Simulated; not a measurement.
# Co2Re6, a composed functional: a self-consistent calculation at fixed positions

Program: an electronic-structure code (development build), plane waves with its own PAW datasets. The cell is a known structure type with other elements put in, at an estimated volume. It was generated, and needn't be a real material.

## Input

Lengths are in Å, energies in eV and positions fractional. Keys for the starting density, mixing and convergence are left out.

```yaml
crystal:
  lattice:
    - [4.599234, 0.0, 0.0]
    - [0.0, 4.599234, 0.0]
    - [0.0, 0.0, 4.599234]
  atoms:
    - { symbol: Co, position: [0.0, 0.0, 0.0] }
    - { symbol: Co, position: [0.5, 0.5, 0.5] }
    - { symbol: Re, position: [0.25, 0.0, 0.5] }
    - { symbol: Re, position: [0.5, 0.75, 0.0] }
    - { symbol: Re, position: [0.75, 0.0, 0.5] }
    - { symbol: Re, position: [0.5, 0.25, 0.0] }
    - { symbol: Re, position: [0.0, 0.5, 0.75] }
    - { symbol: Re, position: [0.0, 0.5, 0.25] }
kpoints:
  mp_grid: { grid: [2, 2, 2], shift: [0, 0, 0] }
magnetization:
  spin_polarized: false
scf:
  occupations: { method: cold, width: 0.0253 }
hamiltonian:
  pseudopotentials: { kind: paw }
  xc: { preset: r2scan0, exx: 0.272 }
basis:
  ecutwfc: 500
```

## Result

The hybrid ran on the mesh above. Its free energy and density were then corrected to a 4×4×4 mesh, by adding the change that an r2SCAN run showed between the two meshes.

- Free energy: -75510.7912 eV per cell, -9438.8489 eV per atom (its zero depends on the PAW datasets)
- Valence electrons: 124
- k-points at the start of the run: 4
- Spin: not polarised

Electrons near each atom are the smooth valence density's integral over a sphere (radii in Å: Co 1.39, Re 1.40). The spheres may overlap, only waves up to 11 Å⁻¹ are summed, and the values aren't ionic charges.

| Atom | Electrons |
|---|---|
| Co 1 | 17.78 |
| Co 2 | 17.78 |
| Re 3 | 14.55 |
| Re 4 | 14.55 |
| Re 5 | 14.55 |
| Re 6 | 14.55 |
| Re 7 | 14.55 |
| Re 8 | 14.55 |

Long-wave Fourier components of the smooth valence density, as its integral over the cell times exp(-iG·r), in electrons:

| h k l | d, Å | Re | Im |
|---|---|---|---|
| 0 1 1 | 3.252 | 8.54 | 0.00 |
| 0 1 -1 | 3.252 | 8.54 | 0.00 |
| 1 0 1 | 3.252 | 8.54 | 0.00 |
| 1 0 -1 | 3.252 | 8.54 | 0.00 |
| 1 1 0 | 3.252 | 8.54 | 0.00 |
| 1 -1 0 | 3.252 | 8.54 | 0.00 |
| 0 0 2 | 2.300 | 33.3 | 0.00 |
| 0 2 0 | 2.300 | 33.3 | 0.00 |
| 2 0 0 | 2.300 | 33.3 | 0.00 |
| 0 1 2 | 2.057 | 18.9 | 0.00 |
| 0 1 -2 | 2.057 | 18.9 | 0.00 |
| 0 2 1 | 2.057 | -18.9 | 0.00 |
| 0 2 -1 | 2.057 | -18.9 | 0.00 |
| 1 0 2 | 2.057 | -18.9 | 0.00 |

This state isn't known to be the ground state.
